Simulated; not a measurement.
# NiP, PBE +U: a self-consistent calculation at fixed positions

Program: an electronic-structure code (development build), plane waves with its own PAW datasets. The cell is a known structure type with other elements put in, at an estimated volume. It was generated, and needn't be a real material.

## Input

Lengths are in Å, energies in eV and positions fractional. Keys for the starting density, mixing and convergence are left out.

```yaml
crystal:
  lattice:
    - [0.0, 2.45864796, 2.45864796]
    - [2.45864796, 0.0, 2.45864796]
    - [2.45864796, 2.45864796, 0.0]
  atoms:
    - { symbol: Ni, position: [0.0, 0.0, 0.0], spin: 3.0 }
    - { symbol: P, position: [0.5, 0.5, 0.5] }
kpoints:
  mp_grid: { grid: [6, 6, 6], shift: [0.0, 0.0, 0.0] }
magnetization:
  spin_polarized: true
scf:
  occupations: { method: fermi_dirac, width: 0.0358 }
hamiltonian:
  pseudopotentials: { kind: paw }
  xc: pbe
  hubbard:
    projectors: all-electron-ortho-atomic
    sites: [{ species: Ni, l: d, u_eff: 5.23 }]
basis:
  ecutwfc: 420
```

## Result

- Free energy: -6593.1060 eV per cell, -3296.5530 eV per atom (its zero depends on the PAW datasets)
- Energy extrapolated to zero smearing: -6593.1040 eV per cell
- Valence electrons: 23
- k-points at the start of the run: 112 (the crystal's symmetry wasn't imposed)
- Spin: collinear
- Total spin moment of the cell: about 0.6 μB

Electrons near each atom are the smooth valence density's integral over a sphere (radii in Å: Ni 1.38, P 1.39). The spheres may overlap, only waves up to 11 Å⁻¹ are summed, and the values aren't ionic charges. The spin moments are the program's own, from other spheres that don't overlap.

| Atom | Electrons | Spin moment, μB |
|---|---|---|
| Ni 1 | 17.60 | 0.69 |
| P 2 | 4.50 | -0.10 |

Eigenvalues of the Hubbard occupation matrices (spin up; spin down):

- Ni 1 3d: 0.89 0.92 0.98 0.98 0.98; 0.39 0.74 0.98 0.98 0.98

Long-wave Fourier components of the smooth valence density, as the integral over the cell of the density times exp(-iG·r), in electrons:

| h k l | d, Å | Re | Im |
|---|---|---|---|
| 0 0 1 | 2.839 | 11.7 | 0.00 |
| 0 1 0 | 2.839 | 11.7 | 0.00 |
| 1 0 0 | 2.839 | 11.7 | 0.00 |
| 1 1 1 | 2.839 | 11.7 | 0.00 |
| 0 1 1 | 2.459 | 13.1 | 0.00 |
| 1 0 1 | 2.459 | 13.1 | 0.00 |
| 1 1 0 | 2.459 | 13.1 | 0.00 |
| 1 2 1 | 1.738 | 9.28 | 0.00 |
| 2 1 1 | 1.738 | 9.28 | 0.00 |
| 0 1 -1 | 1.738 | 9.28 | 0.00 |
| 1 0 -1 | 1.738 | 9.28 | 0.00 |
| 1 1 2 | 1.738 | 9.23 | 0.00 |
| 1 -1 0 | 1.738 | 9.23 | 0.00 |
| 0 1 2 | 1.483 | 7.89 | 0.00 |

This state isn't known to be the ground state.
